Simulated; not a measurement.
# Cu2O4Ag2, PBE: a self-consistent calculation at fixed positions

Program: an electronic-structure code (development build), plane waves with its own PAW datasets. The cell is disordered. It was generated, and needn't be a real material.

## Input

Lengths are in Å, energies in eV and positions fractional. Keys for the starting density, mixing and convergence are left out.

```yaml
crystal:
  lattice:
    - [4.337723, 0.167659, 0.411431]
    - [-0.084331, 4.715731, -0.718842]
    - [-0.458858, -0.490915, 5.028846]
  atoms:
    - { symbol: Cu, position: [0.29918, 0.528009, 0.897501] }
    - { symbol: Cu, position: [0.218652, 0.35592, 0.360712] }
    - { symbol: O, position: [0.718094, 0.486516, 0.137692] }
    - { symbol: O, position: [0.806994, 0.380077, 0.786549] }
    - { symbol: O, position: [0.076692, 0.095031, 0.765254] }
    - { symbol: O, position: [0.213257, 0.837278, 0.471287] }
    - { symbol: Ag, position: [0.713318, 0.748361, 0.580383] }
    - { symbol: Ag, position: [0.700221, 0.004201, 0.138225] }
kpoints:
  mp_grid: { grid: [4, 4, 4], shift: [0.5, 0.5, 0.0] }
magnetization:
  spin_polarized: false
scf:
  occupations: { method: fermi_dirac }
  lower_state_search: "off"
hamiltonian:
  pseudopotentials: { kind: paw }
  xc: pbe
basis:
  ecutwfc: 420
```

## Result

- Free energy: -30686.5586 eV per cell, -3835.8198 eV per atom (its zero depends on the PAW datasets)
- Energy extrapolated to zero smearing: -30686.4917 eV per cell
- Valence electrons: 100
- k-points at the start of the run: 32
- Spin: not polarised

Electrons near each atom are the smooth valence density's integral over a sphere (radii in Å: Cu 1.40, O 0.95, Ag 1.40). The spheres may overlap, only waves up to 11 Å⁻¹ are summed, and the values aren't ionic charges.

| Atom | Electrons |
|---|---|
| Cu 1 | 18.25 |
| Cu 2 | 18.18 |
| O 3 | 5.43 |
| O 4 | 5.39 |
| O 5 | 5.38 |
| O 6 | 5.40 |
| Ag 7 | 18.06 |
| Ag 8 | 17.90 |

Long-wave Fourier components of the smooth valence density, as the integral over the cell of the density times exp(-iG·r), in electrons:

| h k l | d, Å | Re | Im |
|---|---|---|---|
| 0 0 1 | 4.921 | -1.10 | -1.91 |
| 0 1 0 | 4.627 | -13.2 | 2.65 |
| 1 0 0 | 4.360 | -3.63 | 0.16 |
| 0 1 -1 | 3.874 | 9.41 | 1.01 |
| 1 0 1 | 3.266 | -5.13 | 5.51 |
| 1 0 -1 | 3.261 | -7.62 | 0.18 |
| 1 1 0 | 3.183 | -13.5 | 15.7 |
| 1 -1 0 | 3.163 | 17.8 | 32.1 |
| 0 1 1 | 3.024 | -13.7 | -14.8 |
| 1 1 -1 | 2.902 | 7.15 | 1.02 |
| 1 -1 1 | 2.890 | -9.73 | 13.0 |
| 1 1 1 | 2.491 | 27.7 | 23.9 |
| 1 -1 -1 | 2.479 | -17.3 | 5.48 |
| 0 0 2 | 2.461 | 1.06 | 5.91 |

This state isn't known to be the ground state.
